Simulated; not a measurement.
# Zn2P2Yb, a composed functional: a self-consistent calculation at fixed positions

Program: an electronic-structure code (development build), plane waves with its own PAW datasets. The cell is a known structure type with other elements put in, at an estimated volume. It was generated, and needn't be a real material.

## Input

Lengths are in Å, energies in eV and positions fractional. Keys for the starting density, mixing and convergence are left out.

```yaml
crystal:
  lattice:
    - [1.985506, 3.438997, 0.0]
    - [-1.985506, 3.438997, 0.0]
    - [0.0, 0.0, 6.722596]
  atoms:
    - { symbol: Zn, position: [0.3333, 0.3334, 0.6318] }
    - { symbol: Zn, position: [0.6667, 0.6666, 0.3682] }
    - { symbol: P, position: [0.3333, 0.3334, 0.2606] }
    - { symbol: P, position: [0.6667, 0.6666, 0.7394] }
    - { symbol: Yb, position: [0.0, 0.0, 0.0] }
kpoints:
  mp_grid: { grid: [5, 5, 3], shift: [0.0, 0.0, 0.5] }
magnetization:
  spin_polarized: false
scf:
  occupations: { method: fermi_dirac }
  lower_state_search: "off"
hamiltonian:
  pseudopotentials: { kind: paw }
  xc: { exchange: { rpbe: 0.11, slater: 0.89 }, correlation: pbe }
basis:
  ecutwfc: 420
```

## Result

- Free energy: -21401.3656 eV per cell, -4280.2731 eV per atom (its zero depends on the PAW datasets)
- Energy extrapolated to zero smearing: -21401.3106 eV per cell
- Valence electrons: 58
- k-points at the start of the run: 24
- Spin: not polarised

Electrons near each atom are the smooth valence density's integral over a sphere (radii in Å: Zn 1.40, P 1.39, Yb 1.40). The spheres may overlap, only waves up to 11 Å⁻¹ are summed, and the values aren't ionic charges.

| Atom | Electrons |
|---|---|
| Zn 1 | 11.45 |
| Zn 2 | 11.45 |
| P 3 | 4.65 |
| P 4 | 4.65 |
| Yb 5 | 22.07 |

Long-wave Fourier components of the smooth valence density, as its integral over the cell times exp(-iG·r), in electrons:

| h k l | d, Å | Re | Im |
|---|---|---|---|
| 0 0 1 | 6.723 | 6.43 | 0.00 |
| 0 1 0 | 3.439 | 6.38 | 0.00 |
| 1 0 0 | 3.439 | 6.39 | 0.00 |
| 1 1 0 | 3.439 | 6.39 | 0.00 |
| 0 0 2 | 3.361 | 11.5 | 0.00 |
| 0 1 1 | 3.062 | 30.1 | 0.00 |
| 0 1 -1 | 3.062 | 14.8 | 0.00 |
| 1 0 1 | 3.062 | 30.1 | 0.00 |
| 1 0 -1 | 3.062 | 14.8 | 0.00 |
| 1 1 1 | 3.062 | 14.8 | 0.00 |
| 1 1 -1 | 3.062 | 30.1 | 0.00 |
| 0 1 2 | 2.404 | 3.23 | 0.00 |
| 0 1 -2 | 2.404 | 28.0 | 0.00 |
| 1 0 2 | 2.404 | 3.22 | 0.00 |

This state isn't known to be the ground state.
